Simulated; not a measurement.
# Ca3GeO, a composed functional: a self-consistent calculation at fixed positions

Program: an electronic-structure code (development build), plane waves with its own PAW datasets. The cell is a known structure type with other elements put in, at an estimated volume. It was generated, and needn't be a real material.

## Input

Lengths are in Å, energies in eV and positions fractional. Keys for the starting density, mixing and convergence are left out.

```yaml
crystal:
  lattice:
    - [4.622887, 0.0, 0.0]
    - [0.0, 4.622887, 0.0]
    - [0.0, 0.0, 4.622887]
  atoms:
    - { symbol: Ca, position: [0.5, 0.0, 0.0] }
    - { symbol: Ca, position: [0.0, 0.5, 0.0] }
    - { symbol: Ca, position: [0.0, 0.0, 0.5] }
    - { symbol: Ge, position: [0.5, 0.5, 0.5] }
    - { symbol: O, position: [0.0, 0.0, 0.0] }
kpoints:
  mp_grid: { grid: [4, 4, 4], shift: [0.5, 0.5, 0.5] }
magnetization:
  spin_polarized: false
scf:
  occupations: { method: fermi_dirac }
  lower_state_search: "off"
hamiltonian:
  pseudopotentials: { kind: paw }
  xc: { exchange: r2scan, correlation: pbe }
basis:
  ecutwfc: 500
```

## Result

- Free energy: -10342.3611 eV per cell, -2068.4722 eV per atom (its zero depends on the PAW datasets)
- Energy extrapolated to zero smearing: -10342.3610 eV per cell
- Valence electrons: 50
- k-points at the start of the run: 4
- Spin: not polarised

Electrons near each atom are the smooth valence density's integral over a sphere (radii in Å: Ca 1.40, Ge 1.40, O 0.95). The spheres may overlap, only waves up to 11 Å⁻¹ are summed, and the values aren't ionic charges.

| Atom | Electrons |
|---|---|
| Ca 1 | 8.56 |
| Ca 2 | 8.56 |
| Ca 3 | 8.56 |
| Ge 4 | 12.95 |
| O 5 | 5.77 |

Long-wave Fourier components of the smooth valence density, as its integral over the cell times exp(-iG·r), in electrons:

| h k l | d, Å | Re | Im |
|---|---|---|---|
| 0 0 1 | 4.623 | 0.87 | 0.00 |
| 0 1 0 | 4.623 | 0.87 | 0.00 |
| 1 0 0 | 4.623 | 0.87 | 0.00 |
| 0 1 1 | 3.269 | 9.06 | 0.00 |
| 0 1 -1 | 3.269 | 9.06 | 0.00 |
| 1 0 1 | 3.269 | 9.06 | 0.00 |
| 1 0 -1 | 3.269 | 9.06 | 0.00 |
| 1 1 0 | 3.269 | 9.06 | 0.00 |
| 1 -1 0 | 3.269 | 9.06 | 0.00 |
| 1 1 1 | 2.669 | -19.9 | 0.00 |
| 1 1 -1 | 2.669 | -19.9 | 0.00 |
| 1 -1 1 | 2.669 | -19.9 | 0.00 |
| 1 -1 -1 | 2.669 | -19.9 | 0.00 |
| 0 0 2 | 2.311 | 24.9 | 0.00 |

This state isn't known to be the ground state.
